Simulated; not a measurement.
# Pd3Tl3Tm3, PBE: a self-consistent calculation at fixed positions

Program: an electronic-structure code (development build), plane waves with its own PAW datasets. The cell is a known structure type with other elements put in, then strained and with its atoms displaced. It was generated, and needn't be a real material.

## Input

Lengths are in Å, energies in eV and positions fractional. Keys for the starting density, mixing and convergence are left out.

```yaml
crystal:
  lattice:
    - [3.81365, 6.551884, -0.005985]
    - [-3.813967, 6.552066, -0.02038]
    - [0.007192, -0.007605, 3.810687]
  atoms:
    - { symbol: Pd, position: [0.000456, 0.99967, 0.543154] }
    - { symbol: Tl, position: [0.247808, 0.722425, 0.010978] }
    - { symbol: Tl, position: [0.739526, 0.979116, 0.007402] }
    - { symbol: Tl, position: [0.013316, 0.252448, 0.950318] }
    - { symbol: Tm, position: [0.552319, 0.433162, 0.596522] }
    - { symbol: Tm, position: [0.425305, 0.995726, 0.45625] }
    - { symbol: Tm, position: [0.986156, 0.587979, 0.447141] }
    - { symbol: Pd, position: [0.333334, 0.339762, 0.012634] }
    - { symbol: Pd, position: [0.68577, 0.673119, 0.941782] }
kpoints:
  mp_grid: { grid: [3, 3, 5], shift: [0.0, 0.5, 0.0] }
magnetization:
  spin_polarized: false
scf:
  occupations: { method: fermi_dirac }
  lower_state_search: "off"
hamiltonian:
  pseudopotentials: { kind: paw }
  xc: pbe
basis:
  ecutwfc: 420
```

## Result

- Free energy: -93988.6208 eV per cell, -10443.1801 eV per atom (its zero depends on the PAW datasets)
- Energy extrapolated to zero smearing: -93988.0524 eV per cell
- Valence electrons: 162
- k-points at the start of the run: 23
- Spin: not polarised

Electrons near each atom are the smooth valence density's integral over a sphere (radii in Å: Pd 1.40, Tl 1.40, Tm 1.40). The spheres may overlap, only waves up to 11 Å⁻¹ are summed, and the values aren't ionic charges.

| Atom | Electrons |
|---|---|
| Pd 1 | 17.44 |
| Tl 2 | 11.55 |
| Tl 3 | 11.55 |
| Tl 4 | 11.51 |
| Tm 5 | 20.99 |
| Tm 6 | 20.93 |
| Tm 7 | 20.99 |
| Pd 8 | 17.49 |
| Pd 9 | 17.48 |

Long-wave Fourier components of the smooth valence density, as its integral over the cell times exp(-iG·r), in electrons:

| h k l | d, Å | Re | Im |
|---|---|---|---|
| 0 1 0 | 6.592 | -6.93 | 5.01 |
| 1 0 0 | 6.592 | -5.21 | -1.01 |
| 1 1 0 | 6.552 | -10.1 | 5.07 |
| 1 -1 0 | 3.814 | 16.3 | -12.3 |
| 0 0 1 | 3.811 | -9.90 | 8.64 |
| 1 2 0 | 3.791 | 4.74 | -19.3 |
| 2 1 0 | 3.790 | 8.59 | 1.80 |
| 0 1 -1 | 3.307 | -13.2 | 4.94 |
| 1 0 1 | 3.301 | -14.2 | -5.07 |
| 1 1 -1 | 3.300 | -12.1 | -15.6 |
| 1 0 -1 | 3.297 | 4.95 | 6.72 |
| 0 2 0 | 3.296 | 27.8 | -0.94 |
| 2 0 0 | 3.296 | 29.3 | 5.42 |
| 0 1 1 | 3.292 | -3.37 | -9.14 |

This state isn't known to be the ground state.
